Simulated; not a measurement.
# B2I6, a composed functional: a self-consistent calculation at fixed positions

Program: an electronic-structure code (development build), plane waves with its own PAW datasets. The cell is a known structure type with other elements put in, at an estimated volume. It was generated, and needn't be a real material.

## Input

Lengths are in Å, energies in eV and positions fractional. Keys for the starting density, mixing and convergence are left out.

```yaml
crystal:
  lattice:
    - [7.225442, 0.0, 0.0]
    - [-3.612721, 6.257421, 0.0]
    - [0.0, 0.0, 7.770292]
  atoms:
    - { symbol: B, position: [0.3333, 0.6667, 0.25] }
    - { symbol: B, position: [0.6666, 0.3333, 0.75] }
    - { symbol: I, position: [0.3333, 0.0, 0.25] }
    - { symbol: I, position: [0.3333, 0.3333, 0.75] }
    - { symbol: I, position: [0.0, 0.3333, 0.25] }
    - { symbol: I, position: [0.6667, 0.0, 0.75] }
    - { symbol: I, position: [0.6667, 0.6667, 0.25] }
    - { symbol: I, position: [0.0, 0.6667, 0.75] }
kpoints:
  mp_grid: { grid: [3, 3, 3], shift: [0.0, 0.0, 0.5] }
magnetization:
  spin_polarized: false
scf:
  occupations: { method: fermi_dirac }
  lower_state_search: "off"
hamiltonian:
  pseudopotentials: { kind: paw }
  xc: { exchange: r2scan, correlation: pbe }
basis:
  ecutwfc: 500
```

## Result

- Free energy: -45476.7099 eV per cell, -5684.5887 eV per atom (its zero depends on the PAW datasets)
- Energy extrapolated to zero smearing: -45476.7099 eV per cell
- Valence electrons: 108
- k-points at the start of the run: 10
- Spin: not polarised

Electrons near each atom are the smooth valence density's integral over a sphere (radii in Å: B 1.15, I 1.40). The spheres may overlap, only waves up to 11 Å⁻¹ are summed, and the values aren't ionic charges.

| Atom | Electrons |
|---|---|
| B 1 | 2.13 |
| B 2 | 2.13 |
| I 3 | 15.00 |
| I 4 | 15.00 |
| I 5 | 15.00 |
| I 6 | 15.00 |
| I 7 | 15.00 |
| I 8 | 15.00 |

Long-wave Fourier components of the smooth valence density, as its integral over the cell times exp(-iG·r), in electrons:

| h k l | d, Å | Re | Im |
|---|---|---|---|
| 0 1 0 | 6.257 | -2.28 | 0.00 |
| 1 0 0 | 6.257 | -2.28 | 0.00 |
| 1 -1 0 | 6.257 | -2.28 | 0.00 |
| 0 1 1 | 4.874 | 3.47 | 0.00 |
| 0 1 -1 | 4.874 | -3.47 | 0.00 |
| 1 0 1 | 4.874 | -3.47 | 0.00 |
| 1 0 -1 | 4.874 | 3.47 | 0.00 |
| 1 -1 1 | 4.874 | 3.47 | 0.00 |
| 1 -1 -1 | 4.874 | -3.47 | 0.00 |
| 0 0 2 | 3.885 | -75.9 | 0.00 |
| 1 1 0 | 3.613 | -31.9 | 0.00 |
| 1 -2 0 | 3.613 | -31.9 | 0.00 |
| 2 -1 0 | 3.613 | -31.9 | 0.00 |
| 0 1 2 | 3.301 | 1.41 | 0.00 |

This state isn't known to be the ground state.
